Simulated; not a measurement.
# O8Li2K4Br2, a composed functional: a self-consistent calculation at fixed positions

Program: an electronic-structure code (development build), plane waves with its own PAW datasets. The cell is a known structure type with other elements put in, at an estimated volume. It was generated, and needn't be a real material.

## Input

Lengths are in Å, energies in eV and positions fractional. Keys for the starting density, mixing and convergence are left out.

```yaml
crystal:
  lattice:
    - [4.374974, 4.054662, 0.0]
    - [4.374974, -4.054662, 0.0]
    - [0.031633, 0.0, -7.881066]
  atoms:
    - { symbol: O, position: [0.0924, 0.0924, 0.8402] }
    - { symbol: O, position: [0.9076, 0.9076, 0.1598] }
    - { symbol: O, position: [0.2781, 0.2781, 0.5289] }
    - { symbol: O, position: [0.7219, 0.7219, 0.4711] }
    - { symbol: O, position: [0.2066, 0.564, 0.8283] }
    - { symbol: O, position: [0.436, 0.7934, 0.1717] }
    - { symbol: O, position: [0.7934, 0.436, 0.1717] }
    - { symbol: O, position: [0.564, 0.2066, 0.8283] }
    - { symbol: Li, position: [0.1751, 0.8249, 0.0] }
    - { symbol: Li, position: [0.8249, 0.1751, 0.0] }
    - { symbol: K, position: [0.2178, 0.7822, 0.5] }
    - { symbol: K, position: [0.7822, 0.2178, 0.5] }
    - { symbol: Br, position: [0.7146, 0.7146, 0.2443] }
    - { symbol: Br, position: [0.2854, 0.2854, 0.7557] }
    - { symbol: K, position: [0.2966, 0.2966, 0.1782] }
    - { symbol: K, position: [0.7034, 0.7034, 0.8218] }
kpoints:
  mp_grid: { grid: [3, 3, 3], shift: [0.0, 0.0, 0.0] }
magnetization:
  spin_polarized: false
scf:
  occupations: { method: cold, width: 0.0103 }
  lower_state_search: "off"
hamiltonian:
  pseudopotentials: { kind: paw }
  xc: { exchange: r2scan, correlation: pbe }
basis:
  ecutwfc: 500
```

## Result

- Free energy: -16705.2168 eV per cell, -1044.0760 eV per atom (its zero depends on the PAW datasets)
- Energy extrapolated to zero smearing: -16705.2168 eV per cell
- Valence electrons: 104
- k-points at the start of the run: 10
- Spin: not polarised

Electrons near each atom are the smooth valence density's integral over a sphere (radii in Å: O 0.95, Li 1.40, K 1.40, Br 1.40). The spheres may overlap, only waves up to 11 Å⁻¹ are summed, and the values aren't ionic charges.

| Atom | Electrons |
|---|---|
| O 1 | 5.70 |
| O 2 | 5.70 |
| O 3 | 5.69 |
| O 4 | 5.69 |
| O 5 | 5.70 |
| O 6 | 5.70 |
| O 7 | 5.70 |
| O 8 | 5.70 |
| Li 9 | 3.09 |
| Li 10 | 3.09 |
| K 11 | 7.82 |
| K 12 | 7.82 |
| Br 13 | 7.63 |
| Br 14 | 7.63 |
| K 15 | 7.81 |
| K 16 | 7.81 |

Long-wave Fourier components of the smooth valence density, as its integral over the cell times exp(-iG·r), in electrons:

| h k l | d, Å | Re | Im |
|---|---|---|---|
| 0 0 1 | 7.881 | 2.59 | 0.00 |
| 0 1 0 | 5.948 | -1.21 | 0.00 |
| 1 0 0 | 5.948 | -1.21 | 0.00 |
| 0 1 1 | 4.754 | 10.6 | 0.00 |
| 1 0 1 | 4.754 | 10.6 | 0.00 |
| 0 1 -1 | 4.741 | -8.50 | 0.00 |
| 1 0 -1 | 4.741 | -8.50 | 0.00 |
| 1 1 0 | 4.375 | -3.80 | 0.00 |
| 1 -1 0 | 4.055 | 14.0 | 0.00 |
| 0 0 2 | 3.941 | -4.56 | 0.00 |
| 1 1 1 | 3.832 | -7.34 | 0.00 |
| 1 1 -1 | 3.819 | 8.26 | 0.00 |
| 1 -1 1 | 3.606 | 3.22 | 0.00 |
| 1 -1 -1 | 3.606 | 3.22 | 0.00 |

This state isn't known to be the ground state.
